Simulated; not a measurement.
# P2Sr3O8, r2SCAN: a self-consistent calculation at fixed positions

Program: an electronic-structure code (development build), plane waves with its own PAW datasets. The cell is a slab in vacuum. It was generated, and needn't be a real material.

## Input

Lengths are in Å, energies in eV and positions fractional. Keys for the starting density, mixing and convergence are left out.

```yaml
crystal:
  lattice:
    - [7.255566, 0.0, 0.0]
    - [-1.506867, 4.975611, 0.0]
    - [0.0, 0.0, 13.803704]
  atoms:
    - { symbol: P, position: [0.232967, 0.371823, 0.031772] }
    - { symbol: P, position: [0.927625, 0.276958, 0.310014] }
    - { symbol: Sr, position: [0.083498, 0.824588, 0.17042] }
    - { symbol: Sr, position: [0.660004, 0.102949, 0.097609] }
    - { symbol: Sr, position: [0.495019, 0.547459, 0.241099] }
    - { symbol: O, position: [0.02045, 0.267337, 0.057377] }
    - { symbol: O, position: [0.14451, 0.371505, 0.28263] }
    - { symbol: O, position: [0.342532, 0.203627, 0.075275] }
    - { symbol: O, position: [0.430128, 0.014017, 0.260013] }
    - { symbol: O, position: [0.32978, 0.679213, 0.073377] }
    - { symbol: O, position: [0.83273, 0.446862, 0.269606] }
    - { symbol: O, position: [0.83127, 0.983617, 0.264963] }
    - { symbol: O, position: [0.742886, 0.640075, 0.081476] }
kpoints:
  mp_grid: { grid: [3, 4, 1], shift: [0.5, 0.5, 0.0] }
magnetization:
  spin_polarized: false
scf:
  occupations: { method: cold, width: 0.0671 }
  lower_state_search: "off"
hamiltonian:
  pseudopotentials: { kind: paw }
  xc: r2scan
basis:
  ecutwfc: 500
```

## Result

- Free energy: -16738.3558 eV per cell, -1287.5658 eV per atom (its zero depends on the PAW datasets)
- Energy extrapolated to zero smearing: -16738.3605 eV per cell
- Valence electrons: 88
- k-points at the start of the run: 6
- Spin: not polarised

Electrons near each atom are the smooth valence density's integral over a sphere (radii in Å: P 1.39, Sr 1.40, O 0.95). The spheres may overlap, only waves up to 11 Å⁻¹ are summed, and the values aren't ionic charges.

| Atom | Electrons |
|---|---|
| P 1 | 8.19 |
| P 2 | 8.72 |
| Sr 3 | 8.00 |
| Sr 4 | 7.99 |
| Sr 5 | 7.99 |
| O 6 | 5.86 |
| O 7 | 5.84 |
| O 8 | 5.94 |
| O 9 | 5.48 |
| O 10 | 5.75 |
| O 11 | 6.05 |
| O 12 | 5.79 |
| O 13 | 5.47 |

Long-wave Fourier components of the smooth valence density, as its integral over the cell times exp(-iG·r), in electrons:

| h k l | d, Å | Re | Im |
|---|---|---|---|
| 0 0 1 | 13.804 | 34.3 | -62.6 |
| 1 0 0 | 6.944 | 1.83 | -1.35 |
| 0 0 2 | 6.902 | -17.3 | -27.1 |
| 1 0 1 | 6.203 | -0.54 | -6.62 |
| 1 0 -1 | 6.203 | -4.65 | -3.10 |
| 0 1 0 | 4.976 | -3.41 | -8.16 |
| 1 0 2 | 4.895 | -4.69 | -1.79 |
| 1 0 -2 | 4.895 | 0.72 | -10.0 |
| 1 -1 0 | 4.748 | -0.26 | 8.15 |
| 0 1 1 | 4.681 | -3.87 | -0.22 |
| 0 1 -1 | 4.681 | 3.46 | -3.32 |
| 0 0 3 | 4.601 | 7.69 | -0.64 |
| 1 -1 1 | 4.490 | 5.93 | 2.99 |
| 1 -1 -1 | 4.490 | -1.74 | 0.17 |

This state isn't known to be the ground state.
